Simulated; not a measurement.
# MoRb2F6, PBEsol +U: a self-consistent calculation at fixed positions

Program: an electronic-structure code (development build), plane waves with its own PAW datasets. The cell is a known structure type with other elements put in, at an estimated volume. It was generated, and needn't be a real material.

## Input

Lengths are in Å, energies in eV and positions fractional. Keys for the starting density, mixing and convergence are left out.

```yaml
crystal:
  lattice:
    - [0.0, 4.30588643, 4.30588643]
    - [4.30588643, 0.0, 4.30588643]
    - [4.30588643, 4.30588643, 0.0]
  atoms:
    - { symbol: Mo, position: [0.0, 0.0, 0.0], spin: 2.0 }
    - { symbol: Rb, position: [0.25, 0.25, 0.25] }
    - { symbol: Rb, position: [0.75, 0.75, 0.75] }
    - { symbol: F, position: [0.773011563, 0.226988437, 0.226988437] }
    - { symbol: F, position: [0.226988437, 0.773011563, 0.773011563] }
    - { symbol: F, position: [0.226988437, 0.773011563, 0.226988437] }
    - { symbol: F, position: [0.773011563, 0.226988437, 0.773011563] }
    - { symbol: F, position: [0.226988437, 0.226988437, 0.773011563] }
    - { symbol: F, position: [0.773011563, 0.773011563, 0.226988437] }
kpoints:
  mp_grid: { grid: [4, 4, 4], shift: [0.0, 0.0, 0.0] }
magnetization:
  spin_polarized: true
scf:
  occupations: { method: fermi_dirac, width: 0.0855 }
hamiltonian:
  pseudopotentials: { kind: paw }
  xc: pbesol
  hubbard:
    projectors: all-electron-ortho-atomic
    sites: [{ species: Mo, l: d, u_eff: 2.68 }]
basis:
  ecutwfc: 420
```

## Result

- Free energy: -16139.2038 eV per cell, -1793.2449 eV per atom (its zero depends on the PAW datasets)
- Energy extrapolated to zero smearing: -16139.2034 eV per cell
- Valence electrons: 74
- k-points at the start of the run: 36 (the crystal's symmetry wasn't imposed)
- Spin: collinear
- Total spin moment of the cell: about 2.0 μB

Electrons near each atom are the smooth valence density's integral over a sphere (radii in Å: Mo 1.40, Rb 1.40, F 0.96). The spheres may overlap, only waves up to 11 Å⁻¹ are summed, and the values aren't ionic charges. The spin moments are the program's own, from other spheres that don't overlap.

| Atom | Electrons | Spin moment, μB |
|---|---|---|
| Mo 1 | 13.28 | 1.06 |
| Rb 2 | 7.45 | 0.00 |
| Rb 3 | 7.45 | 0.00 |
| F 4 | 6.71 | 0.03 |
| F 5 | 6.71 | 0.03 |
| F 6 | 6.71 | 0.03 |
| F 7 | 6.71 | 0.03 |
| F 8 | 6.71 | 0.03 |
| F 9 | 6.71 | 0.03 |

Eigenvalues of the Hubbard occupation matrices (spin up; spin down):

- Mo 1 4d: 0.25 0.31 0.31 0.98 0.98; 0.18 0.18 0.21 0.28 0.28

Long-wave Fourier components of the smooth valence density, as its integral over the cell times exp(-iG·r), in electrons:

| h k l | d, Å | Re | Im |
|---|---|---|---|
| 0 0 1 | 4.972 | 16.2 | 0.00 |
| 0 1 0 | 4.972 | 16.2 | 0.00 |
| 1 0 0 | 4.972 | 16.2 | 0.00 |
| 1 1 1 | 4.972 | 16.2 | 0.00 |
| 0 1 1 | 4.306 | 11.2 | 0.00 |
| 1 0 1 | 4.306 | 11.2 | 0.00 |
| 1 1 0 | 4.306 | 11.2 | 0.00 |
| 0 1 -1 | 3.045 | 6.10 | 0.00 |
| 1 0 -1 | 3.045 | 5.95 | 0.00 |
| 1 1 2 | 3.045 | 5.95 | 0.00 |
| 1 2 1 | 3.045 | 6.10 | 0.00 |
| 1 -1 0 | 3.045 | 6.10 | 0.00 |
| 2 1 1 | 3.045 | 5.95 | 0.00 |
| 0 1 2 | 2.596 | 5.04 | 0.00 |

This state isn't known to be the ground state.
